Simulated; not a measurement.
# As3AlTm, r2SCAN: a self-consistent calculation at fixed positions

Program: an electronic-structure code (development build), plane waves with its own PAW datasets. The cell is a known structure type with other elements put in, at an estimated volume. It was generated, and needn't be a real material.

## Input

Lengths are in Å, energies in eV and positions fractional. Keys for the starting density, mixing and convergence are left out.

```yaml
crystal:
  lattice:
    - [4.380997, 0.0, 0.0]
    - [0.0, 4.380997, 0.0]
    - [0.0, 0.0, 4.380997]
  atoms:
    - { symbol: As, position: [0.5, 0.0, 0.0] }
    - { symbol: As, position: [0.0, 0.5, 0.0] }
    - { symbol: As, position: [0.0, 0.0, 0.5] }
    - { symbol: Al, position: [0.0, 0.0, 0.0] }
    - { symbol: Tm, position: [0.5, 0.5, 0.5] }
kpoints:
  mp_grid: { grid: [4, 4, 4], shift: [0.5, 0.5, 0.5] }
magnetization:
  spin_polarized: false
scf:
  occupations: { method: fermi_dirac }
  lower_state_search: standard
hamiltonian:
  pseudopotentials: { kind: paw }
  xc: r2scan
basis:
  ecutwfc: 500
```

## Result

- Free energy: -28054.1186 eV per cell, -5610.8237 eV per atom (its zero depends on the PAW datasets)
- Energy extrapolated to zero smearing: -28053.9615 eV per cell
- Valence electrons: 71
- k-points at the start of the run: 4
- Spin: not polarised

Electrons near each atom are the smooth valence density's integral over a sphere (radii in Å: As 1.40, Al 1.40, Tm 1.40). The spheres may overlap, only waves up to 11 Å⁻¹ are summed, and the values aren't ionic charges.

| Atom | Electrons |
|---|---|
| As 1 | 14.50 |
| As 2 | 14.50 |
| As 3 | 14.50 |
| Al 4 | 3.93 |
| Tm 5 | 20.85 |

Long-wave Fourier components of the smooth valence density, as its integral over the cell times exp(-iG·r), in electrons:

| h k l | d, Å | Re | Im |
|---|---|---|---|
| 0 0 1 | 4.381 | -5.00 | 0.00 |
| 0 1 0 | 4.381 | -5.00 | 0.00 |
| 1 0 0 | 4.381 | -5.00 | 0.00 |
| 0 1 1 | 3.098 | 6.37 | 0.00 |
| 0 1 -1 | 3.098 | 6.37 | 0.00 |
| 1 0 1 | 3.098 | 6.37 | 0.00 |
| 1 0 -1 | 3.098 | 6.37 | 0.00 |
| 1 1 0 | 3.098 | 6.37 | 0.00 |
| 1 -1 0 | 3.098 | 6.37 | 0.00 |
| 1 1 1 | 2.529 | -40.7 | 0.00 |
| 1 1 -1 | 2.529 | -40.7 | 0.00 |
| 1 -1 1 | 2.529 | -40.7 | 0.00 |
| 1 -1 -1 | 2.529 | -40.7 | 0.00 |
| 0 0 2 | 2.191 | 36.1 | 0.00 |

This state isn't known to be the ground state.
